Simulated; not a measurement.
# P11Ag3Na, a composed functional: a self-consistent calculation at fixed positions

Program: an electronic-structure code (development build), plane waves with its own PAW datasets. The cell is a crystal's, with a point defect. It was generated, and needn't be a real material.

## Input

Lengths are in Å, energies in eV and positions fractional. Keys for the starting density, mixing and convergence are left out.

```yaml
crystal:
  lattice:
    - [6.797786, 3.848891, 0.010956]
    - [6.834532, -3.912116, 0.018989]
    - [3.331447, -0.009354, -6.135112]
  atoms:
    - { symbol: P, position: [0.761239, 0.23511, 0.510343] }
    - { symbol: P, position: [0.262117, 0.734163, 0.503248] }
    - { symbol: P, position: [0.394204, 0.984882, 0.261778] }
    - { symbol: P, position: [0.897664, 0.421216, 0.296214] }
    - { symbol: Ag, position: [0.686845, 0.72654, 0.001659] }
    - { symbol: P, position: [0.234576, 0.173853, 0.981352] }
    - { symbol: P, position: [0.635628, 0.188347, 0.27941] }
    - { symbol: P, position: [0.180231, 0.610778, 0.282075] }
    - { symbol: Ag, position: [0.451796, 0.396789, 0.798358] }
    - { symbol: Ag, position: [0.017563, 0.984193, 0.984555] }
    - { symbol: P, position: [0.414423, 0.065033, 0.5609] }
    - { symbol: P, position: [0.089296, 0.367372, 0.510216] }
    - { symbol: P, position: [0.513079, 0.507801, 0.04996] }
    - { symbol: P, position: [0.925592, 0.903212, 0.706518] }
    - { symbol: Na, position: [0.673536, 0.76676, 0.586901] }
kpoints:
  mp_grid: { grid: [3, 3, 3], shift: [0.5, 0.5, 0.5] }
magnetization:
  spin_polarized: false
scf:
  occupations: { method: fermi_dirac }
  lower_state_search: "off"
hamiltonian:
  pseudopotentials: { kind: paw }
  xc: { exchange: r2scan, correlation: pbesol }
basis:
  ecutwfc: 500
```

## Result

- Free energy: -32702.4577 eV per cell, -2180.1638 eV per atom (its zero depends on the PAW datasets)
- Energy extrapolated to zero smearing: -32702.4013 eV per cell
- Valence electrons: 121
- k-points at the start of the run: 14
- Spin: not polarised

Electrons near each atom are the smooth valence density's integral over a sphere (radii in Å: P 1.39, Ag 1.40, Na 1.40). The spheres may overlap, only waves up to 11 Å⁻¹ are summed, and the values aren't ionic charges.

| Atom | Electrons |
|---|---|
| P 1 | 4.88 |
| P 2 | 4.36 |
| P 3 | 4.46 |
| P 4 | 4.74 |
| Ag 5 | 18.03 |
| P 6 | 4.26 |
| P 7 | 4.55 |
| P 8 | 4.56 |
| Ag 9 | 18.06 |
| Ag 10 | 17.89 |
| P 11 | 4.53 |
| P 12 | 4.58 |
| P 13 | 4.56 |
| P 14 | 4.46 |
| Na 15 | 8.52 |

Long-wave Fourier components of the smooth valence density, as its integral over the cell times exp(-iG·r), in electrons:

| h k l | d, Å | Re | Im |
|---|---|---|---|
| 0 1 0 | 6.543 | 2.76 | 8.20 |
| 1 0 0 | 6.489 | -10.7 | 9.44 |
| 0 0 1 | 6.142 | 20.8 | 11.8 |
| 1 1 0 | 5.997 | 5.67 | 2.35 |
| 1 1 1 | 5.923 | -2.34 | 3.21 |
| 0 1 1 | 5.196 | 9.57 | 4.58 |
| 1 0 1 | 5.180 | 4.24 | -5.65 |
| 0 1 -1 | 3.994 | 4.09 | 12.9 |
| 1 0 -1 | 3.976 | 3.82 | 15.5 |
| 1 -1 0 | 3.880 | 39.3 | -2.01 |
| 1 2 1 | 3.879 | 32.5 | -7.15 |
| 2 1 1 | 3.850 | 28.9 | -10.2 |
| 1 2 0 | 3.567 | 18.1 | -24.7 |
| 2 1 0 | 3.541 | 23.0 | -21.3 |

This state isn't known to be the ground state.
